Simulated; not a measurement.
# V2O6Pb2, PBE +U: a self-consistent calculation at fixed positions

Program: an electronic-structure code (development build), plane waves with its own PAW datasets. The cell is a known structure type with other elements put in, at an estimated volume. It was generated, and needn't be a real material.

## Input

Lengths are in Å, energies in eV and positions fractional. Keys for the starting density, mixing and convergence are left out.

```yaml
crystal:
  lattice:
    - [0.0, 3.99369016, 3.99369016]
    - [3.99369016, 0.0, 3.99369016]
    - [3.99369016, 3.99369016, 0.0]
  atoms:
    - { symbol: V, position: [0.0, 0.0, 0.0], spin: 1.0 }
    - { symbol: V, position: [0.5, 0.5, 0.5], spin: 1.0 }
    - { symbol: O, position: [0.75, 0.25, 0.25] }
    - { symbol: O, position: [0.25, 0.75, 0.75] }
    - { symbol: O, position: [0.25, 0.75, 0.25] }
    - { symbol: O, position: [0.75, 0.25, 0.75] }
    - { symbol: O, position: [0.25, 0.25, 0.75] }
    - { symbol: O, position: [0.75, 0.75, 0.25] }
    - { symbol: Pb, position: [0.25, 0.25, 0.25] }
    - { symbol: Pb, position: [0.75, 0.75, 0.75] }
kpoints:
  mp_grid: { grid: [4, 4, 4], shift: [0.0, 0.0, 0.0] }
magnetization:
  spin_polarized: true
scf:
  occupations: { method: fermi_dirac, width: 0.0245 }
hamiltonian:
  pseudopotentials: { kind: paw }
  xc: pbe
  hubbard:
    projectors: all-electron-ortho-atomic
    sites: [{ species: V, l: d, u_eff: 6.88 }]
basis:
  ecutwfc: 420
```

## Result

- Free energy: -33033.9726 eV per cell, -3303.3973 eV per atom (its zero depends on the PAW datasets)
- Energy extrapolated to zero smearing: -33033.9726 eV per cell
- Valence electrons: 90
- k-points at the start of the run: 36 (the crystal's symmetry wasn't imposed)
- Spin: collinear
- Total spin moment of the cell: about 2.0 μB

Electrons near each atom are the smooth valence density's integral over a sphere (radii in Å: V 1.40, O 0.95, Pb 1.40). The spheres may overlap, only waves up to 11 Å⁻¹ are summed, and the values aren't ionic charges. The spin moments are the program's own, from other spheres that don't overlap.

| Atom | Electrons | Spin moment, μB |
|---|---|---|
| V 1 | 12.63 | 0.96 |
| V 2 | 12.62 | 0.95 |
| O 3 | 5.67 | -0.06 |
| O 4 | 5.67 | -0.06 |
| O 5 | 5.67 | -0.06 |
| O 6 | 5.67 | -0.06 |
| O 7 | 5.67 | -0.07 |
| O 8 | 5.67 | -0.07 |
| Pb 9 | 11.75 | 0.00 |
| Pb 10 | 11.75 | 0.00 |

Long-wave Fourier components of the smooth valence density, as the integral over the cell of the density times exp(-iG·r), in electrons:

| h k l | d, Å | Re | Im |
|---|---|---|---|
| 1 1 0 | 3.994 | 10.6 | 0.00 |
| 0 1 1 | 3.994 | 10.6 | 0.00 |
| 1 0 1 | 3.994 | 10.6 | 0.00 |
| 1 -1 0 | 2.824 | 20.8 | 0.00 |
| 0 1 -1 | 2.824 | 20.7 | 0.00 |
| 1 0 -1 | 2.824 | 20.7 | 0.00 |
| 1 2 1 | 2.824 | 20.7 | 0.00 |
| 2 1 1 | 2.824 | 20.7 | 0.00 |
| 1 1 2 | 2.824 | 20.6 | 0.00 |
| 0 2 1 | 2.408 | 0.08 | 0.00 |
| 1 1 -1 | 2.408 | -0.09 | 0.00 |
| 1 2 0 | 2.408 | -0.07 | 0.00 |
| 1 -1 1 | 2.408 | 0.08 | 0.00 |
| 1 -1 -1 | 2.408 | 0.08 | 0.00 |

This state isn't known to be the ground state.
